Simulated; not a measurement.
# KCdF3, r2SCAN: a self-consistent calculation at fixed positions

Program: an electronic-structure code (development build), plane waves with its own PAW datasets. The cell is a known structure type with other elements put in, then strained and with its atoms displaced. It was generated, and needn't be a real material.

## Input

Lengths are in Å, energies in eV and positions fractional. Keys for the starting density, mixing and convergence are left out.

```yaml
crystal:
  lattice:
    - [4.114229, 0.05491, 0.011755]
    - [0.05491, 4.125126, -0.029899]
    - [0.011755, -0.029899, 4.169673]
  atoms:
    - { symbol: K, position: [0.504853, 0.474433, 0.471112] }
    - { symbol: Cd, position: [0.008176, 0.997536, 0.971226] }
    - { symbol: F, position: [0.479847, 0.012557, 0.994562] }
    - { symbol: F, position: [0.001981, 0.496578, 0.989288] }
    - { symbol: F, position: [0.983573, 0.002322, 0.507281] }
kpoints:
  mp_grid: { grid: [5, 5, 4], shift: [0.0, 0.0, 0.5] }
magnetization:
  spin_polarized: false
scf:
  occupations: { method: gaussian, width: 0.0289 }
  lower_state_search: "off"
hamiltonian:
  pseudopotentials: { kind: paw }
  xc: r2scan
basis:
  ecutwfc: 500
```

## Result

- Free energy: -12243.5917 eV per cell, -2448.7183 eV per atom (its zero depends on the PAW datasets)
- Energy extrapolated to zero smearing: -12243.5917 eV per cell
- Valence electrons: 50
- k-points at the start of the run: 50
- Spin: not polarised

Electrons near each atom are the smooth valence density's integral over a sphere (radii in Å: K 1.40, Cd 1.40, F 0.96). The spheres may overlap, only waves up to 11 Å⁻¹ are summed, and the values aren't ionic charges.

| Atom | Electrons |
|---|---|
| K 1 | 7.83 |
| Cd 2 | 19.35 |
| F 3 | 6.81 |
| F 4 | 6.80 |
| F 5 | 6.81 |

Long-wave Fourier components of the smooth valence density, as the integral over the cell of the density times exp(-iG·r), in electrons:

| h k l | d, Å | Re | Im |
|---|---|---|---|
| 0 0 1 | 4.169 | 15.7 | 2.61 |
| 0 1 0 | 4.124 | 15.8 | -1.50 |
| 1 0 0 | 4.113 | 15.8 | -0.83 |
| 0 1 -1 | 2.953 | 12.6 | -2.83 |
| 1 1 0 | 2.952 | 12.8 | 0.36 |
| 1 0 1 | 2.937 | 12.7 | 1.57 |
| 1 0 -1 | 2.919 | 12.3 | -5.83 |
| 0 1 1 | 2.911 | 12.2 | 3.82 |
| 1 -1 0 | 2.874 | 12.5 | -2.08 |
| 1 1 -1 | 2.416 | -7.16 | -2.67 |
| 1 1 1 | 2.402 | -6.82 | -0.52 |
| 1 -1 1 | 2.382 | -6.78 | -0.31 |
| 1 -1 -1 | 2.351 | -6.69 | -2.43 |
| 0 0 2 | 2.085 | 24.8 | 5.08 |

This state isn't known to be the ground state.
